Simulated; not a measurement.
# PrS2Rb, PBE: a self-consistent calculation at fixed positions

Program: an electronic-structure code (development build), plane waves with its own PAW datasets. The cell is disordered. It was generated, and needn't be a real material.

## Input

Lengths are in Å, energies in eV and positions fractional. Keys for the starting density, mixing and convergence are left out.

```yaml
crystal:
  lattice:
    - [4.614809, 0.80579, -0.195465]
    - [0.489569, 5.697223, -0.854438]
    - [0.753636, 0.710845, 4.863367]
  atoms:
    - { symbol: Pr, position: [0.006686, 0.324348, 0.634404] }
    - { symbol: S, position: [0.896629, 0.93719, 0.991764] }
    - { symbol: S, position: [0.556313, 0.932589, 0.677025] }
    - { symbol: Rb, position: [0.458502, 0.637809, 0.196341] }
kpoints:
  mp_grid: { grid: [4, 3, 4], shift: [0.0, 0.0, 0.5] }
magnetization:
  spin_polarized: false
scf:
  occupations: { method: fermi_dirac }
  lower_state_search: "off"
hamiltonian:
  pseudopotentials: { kind: paw }
  xc: pbe
basis:
  ecutwfc: 420
```

## Result

- Free energy: -12006.4444 eV per cell, -3001.6111 eV per atom (its zero depends on the PAW datasets)
- Energy extrapolated to zero smearing: -12006.1256 eV per cell
- Valence electrons: 34
- k-points at the start of the run: 24
- Spin: not polarised

Electrons near each atom are the smooth valence density's integral over a sphere (radii in Å: Pr 1.40, S 1.32, Rb 1.40). The spheres may overlap, only waves up to 11 Å⁻¹ are summed, and the values aren't ionic charges.

| Atom | Electrons |
|---|---|
| Pr 1 | 10.37 |
| S 2 | 5.19 |
| S 3 | 5.20 |
| Rb 4 | 7.52 |

Long-wave Fourier components of the smooth valence density, as its integral over the cell times exp(-iG·r), in electrons:

| h k l | d, Å | Re | Im |
|---|---|---|---|
| 0 1 0 | 5.583 | 0.21 | 0.41 |
| 0 0 1 | 4.927 | -1.31 | 4.96 |
| 1 0 0 | 4.487 | 1.98 | 2.09 |
| 1 1 0 | 4.049 | -1.08 | -6.99 |
| 0 1 -1 | 3.743 | -4.41 | 2.49 |
| 0 1 1 | 3.647 | 9.89 | 9.92 |
| 1 0 1 | 3.566 | -4.02 | 8.28 |
| 1 1 1 | 3.299 | 8.10 | -3.00 |
| 1 -1 0 | 3.123 | 0.12 | 12.0 |
| 1 0 -1 | 3.115 | -0.22 | -5.28 |
| 1 1 -1 | 2.981 | 3.80 | 12.2 |
| 0 2 0 | 2.791 | -0.64 | 3.59 |
| 1 -1 1 | 2.778 | 3.15 | -6.50 |
| 1 2 0 | 2.707 | -4.68 | 8.74 |

This state isn't known to be the ground state.
